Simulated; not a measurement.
# LaBe, r2SCAN: a self-consistent calculation at fixed positions

Program: an electronic-structure code (development build), plane waves with its own PAW datasets. The cell is a known structure type with other elements put in, then strained and with its atoms displaced. It was generated, and needn't be a real material.

## Input

Lengths are in Å, energies in eV and positions fractional. Keys for the starting density, mixing and convergence are left out.

```yaml
crystal:
  lattice:
    - [3.376828, 0.021669, 0.012969]
    - [0.021669, 3.356475, -0.034985]
    - [0.012969, -0.034985, 3.397313]
  atoms:
    - { symbol: La, position: [0.483602, 0.523498, 0.492176] }
    - { symbol: Be, position: [0.991199, 0.07037, 0.980291] }
kpoints:
  mp_grid: { grid: [5, 5, 5], shift: [0.0, 0.5, 0.0] }
magnetization:
  spin_polarized: false
scf:
  occupations: { method: fermi_dirac, width: 0.0129 }
  lower_state_search: "off"
hamiltonian:
  pseudopotentials: { kind: paw }
  xc: r2scan
basis:
  ecutwfc: 500
```

## Result

- Free energy: -6357.2283 eV per cell, -3178.6141 eV per atom (its zero depends on the PAW datasets)
- Energy extrapolated to zero smearing: -6357.2273 eV per cell
- Valence electrons: 13
- k-points at the start of the run: 63
- Spin: not polarised

Electrons near each atom are the smooth valence density's integral over a sphere (radii in Å: La 1.40, Be 1.31). The spheres may overlap, only waves up to 11 Å⁻¹ are summed, and the values aren't ionic charges.

| Atom | Electrons |
|---|---|
| La 1 | 8.44 |
| Be 2 | 1.79 |

Long-wave Fourier components of the smooth valence density, as its integral over the cell times exp(-iG·r), in electrons:

| h k l | d, Å | Re | Im |
|---|---|---|---|
| 0 0 1 | 3.397 | -4.06 | -0.14 |
| 1 0 0 | 3.377 | -4.01 | -0.46 |
| 0 1 0 | 3.356 | -4.03 | 0.35 |
| 0 1 -1 | 2.412 | 2.59 | -0.61 |
| 1 0 1 | 2.404 | 2.65 | 0.41 |
| 1 1 0 | 2.396 | 2.61 | -0.20 |
| 1 0 -1 | 2.385 | 2.62 | 0.11 |
| 1 -1 0 | 2.365 | 2.42 | 0.68 |
| 0 1 1 | 2.363 | 2.49 | -0.30 |
| 1 1 -1 | 1.966 | -1.40 | 0.13 |
| 1 -1 1 | 1.959 | -1.32 | -0.41 |
| 1 1 1 | 1.949 | -1.36 | 0.00 |
| 1 -1 -1 | 1.923 | -1.26 | -0.26 |
| 0 0 2 | 1.698 | 0.50 | 0.04 |

This state isn't known to be the ground state.
